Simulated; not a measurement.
# S2O8H4, PBE: a self-consistent calculation at fixed positions

Program: an electronic-structure code (development build), plane waves with its own PAW datasets. The cell is strained, with displaced atoms. It was generated, and needn't be a real material.

## Input

Lengths are in Å, energies in eV and positions fractional. Keys for the starting density, mixing and convergence are left out.

```yaml
crystal:
  lattice:
    - [0.003771, 4.762676, 0.001901]
    - [4.14266, -2.378053, -0.003028]
    - [-0.974297, 2.377334, -8.084052]
  atoms:
    - { symbol: S, position: [0.090407, 0.759414, 0.756271] }
    - { symbol: S, position: [0.928312, 0.258588, 0.26041] }
    - { symbol: O, position: [0.773985, 0.530821, 0.811848] }
    - { symbol: O, position: [0.083516, 0.029165, 0.687808] }
    - { symbol: O, position: [0.247568, 0.482114, 0.171085] }
    - { symbol: O, position: [0.920494, 0.005618, 0.325] }
    - { symbol: O, position: [0.261664, 0.902434, 0.90241] }
    - { symbol: O, position: [0.26228, 0.596432, 0.619662] }
    - { symbol: O, position: [0.742674, 0.118026, 0.113868] }
    - { symbol: O, position: [0.751973, 0.395134, 0.384026] }
    - { symbol: H, position: [0.499718, 0.123565, 0.862301] }
    - { symbol: H, position: [0.231241, 0.383757, 0.63918] }
    - { symbol: H, position: [0.552116, 0.908262, 0.13148] }
    - { symbol: H, position: [0.764227, 0.610528, 0.359419] }
kpoints:
  mp_grid: { grid: [5, 5, 3], shift: [0.5, 0.0, 0.0] }
magnetization:
  spin_polarized: false
scf:
  occupations: { method: fermi_dirac }
  lower_state_search: "off"
hamiltonian:
  pseudopotentials: { kind: paw }
  xc: pbe
basis:
  ecutwfc: 420
```

## Result

- Free energy: -6401.1867 eV per cell, -457.2276 eV per atom (its zero depends on the PAW datasets)
- Energy extrapolated to zero smearing: -6401.1867 eV per cell
- Valence electrons: 64
- k-points at the start of the run: 38
- Spin: not polarised

Electrons near each atom are the smooth valence density's integral over a sphere (radii in Å: S 1.32, O 0.95, H 0.66). The spheres may overlap, only waves up to 11 Å⁻¹ are summed, and the values aren't ionic charges.

| Atom | Electrons |
|---|---|
| S 1 | 10.04 |
| S 2 | 10.61 |
| O 3 | 6.06 |
| O 4 | 5.81 |
| O 5 | 5.92 |
| O 6 | 6.00 |
| O 7 | 5.95 |
| O 8 | 6.06 |
| O 9 | 6.05 |
| O 10 | 6.16 |
| H 11 | 0.69 |
| H 12 | 0.96 |
| H 13 | 1.03 |
| H 14 | 0.78 |

Long-wave Fourier components of the smooth valence density, as its integral over the cell times exp(-iG·r), in electrons:

| h k l | d, Å | Re | Im |
|---|---|---|---|
| 0 0 1 | 8.085 | 0.63 | 0.11 |
| 0 1 0 | 4.115 | -0.16 | -1.59 |
| 1 0 0 | 4.056 | 13.7 | -0.32 |
| 1 -1 1 | 4.050 | 12.4 | 0.16 |
| 0 0 2 | 4.043 | -16.8 | 0.10 |
| 1 0 1 | 3.940 | 8.00 | -0.86 |
| 1 -1 0 | 3.937 | -5.74 | 1.09 |
| 0 1 -1 | 3.858 | 18.6 | 0.82 |
| 0 1 1 | 3.502 | -8.34 | 0.66 |
| 1 0 -1 | 3.376 | -15.5 | -1.15 |
| 1 -1 2 | 3.371 | 14.7 | -0.80 |
| 1 0 2 | 3.184 | -21.7 | 0.83 |
| 1 -1 -1 | 3.184 | -20.1 | -1.96 |
| 0 1 -2 | 3.073 | 2.49 | -0.77 |

This state isn't known to be the ground state.
